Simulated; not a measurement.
# Bi2Fe2O6, r2SCAN: a self-consistent calculation at fixed positions

Program: an electronic-structure code (development build), plane waves with its own PAW datasets. The cell matches entry 2102912 of the Crystallography Open Database, at 1.028 times its volume per atom.

## Input

Lengths are in Å, energies in eV and positions fractional. Keys for the starting density, mixing and convergence are left out.

```yaml
crystal:
  lattice:
    - [2.82215742, 1.62937114, 4.68243731]
    - [-2.82215742, 1.62937114, 4.68243731]
    - [0.0, -3.25874229, 4.68243731]
  atoms:
    - { symbol: Bi, position: [0.0, 0.0, 0.0] }
    - { symbol: Bi, position: [0.5, 0.5, 0.5] }
    - { symbol: Fe, position: [0.22083, 0.22083, 0.22083] }
    - { symbol: Fe, position: [0.72083, 0.72083, 0.72083] }
    - { symbol: O, position: [0.40086, 0.52216, 0.93496] }
    - { symbol: O, position: [0.93496, 0.40086, 0.52216] }
    - { symbol: O, position: [0.52216, 0.93496, 0.40086] }
    - { symbol: O, position: [0.43496, 0.02216, 0.90086] }
    - { symbol: O, position: [0.02216, 0.90086, 0.43496] }
    - { symbol: O, position: [0.90086, 0.43496, 0.02216] }
  symmetry: { detect: false, time_reversal: true }
kpoints:
  mp_grid: { grid: [4, 4, 4], shift: [0.0, 0.0, 0.0] }
magnetization:
  spin_polarized: true
scf:
  occupations: { method: fermi_dirac }
  lower_state_search: "off"
hamiltonian:
  pseudopotentials: { kind: paw }
  xc: r2scan
basis:
  ecutwfc: 500
```

## Result

- Free energy: -37204.4588 eV per cell, -3720.4459 eV per atom (its zero depends on the PAW datasets)
- Energy extrapolated to zero smearing: -37204.4587 eV per cell
- Valence electrons: 98
- k-points at the start of the run: 36
- Spin: collinear
- Total spin moment of the cell: about 0.0 μB

Electrons near each atom are the smooth valence density's integral over a sphere (radii in Å: Bi 1.40, Fe 1.40, O 0.95). The spheres may overlap, only waves up to 11 Å⁻¹ are summed, and the values aren't ionic charges. The spin moments are the program's own, from other spheres that don't overlap.

| Atom | Electrons | Spin moment, μB |
|---|---|---|
| Bi 1 | 12.58 | 0.00 |
| Bi 2 | 12.58 | 0.00 |
| Fe 3 | 15.68 | -3.79 |
| Fe 4 | 15.68 | 3.79 |
| O 5 | 5.69 | -0.07 |
| O 6 | 5.69 | -0.07 |
| O 7 | 5.69 | -0.07 |
| O 8 | 5.69 | 0.07 |
| O 9 | 5.69 | 0.07 |
| O 10 | 5.69 | 0.07 |

Long-wave Fourier components of the smooth valence density, as its integral over the cell times exp(-iG·r), in electrons:

| h k l | d, Å | Re | Im |
|---|---|---|---|
| 1 0 1 | 4.012 | -10.0 | -15.9 |
| 0 1 1 | 4.012 | -10.0 | -15.9 |
| 1 1 0 | 4.012 | -10.0 | -15.9 |
| 2 1 1 | 2.852 | 26.4 | 8.40 |
| 1 2 1 | 2.852 | 26.4 | 8.40 |
| 1 1 2 | 2.852 | 26.4 | 8.40 |
| 1 -1 0 | 2.822 | 26.6 | 0.00 |
| 0 1 -1 | 2.822 | 26.6 | 0.00 |
| 1 0 -1 | 2.822 | 26.6 | 0.00 |
| 2 0 1 | 2.417 | -8.48 | 6.76 |
| 0 2 1 | 2.417 | 8.48 | -6.76 |
| 1 0 2 | 2.417 | 8.48 | -6.76 |
| 0 1 2 | 2.417 | -8.48 | 6.76 |
| 2 1 0 | 2.417 | 8.48 | -6.76 |

This state isn't known to be the ground state.
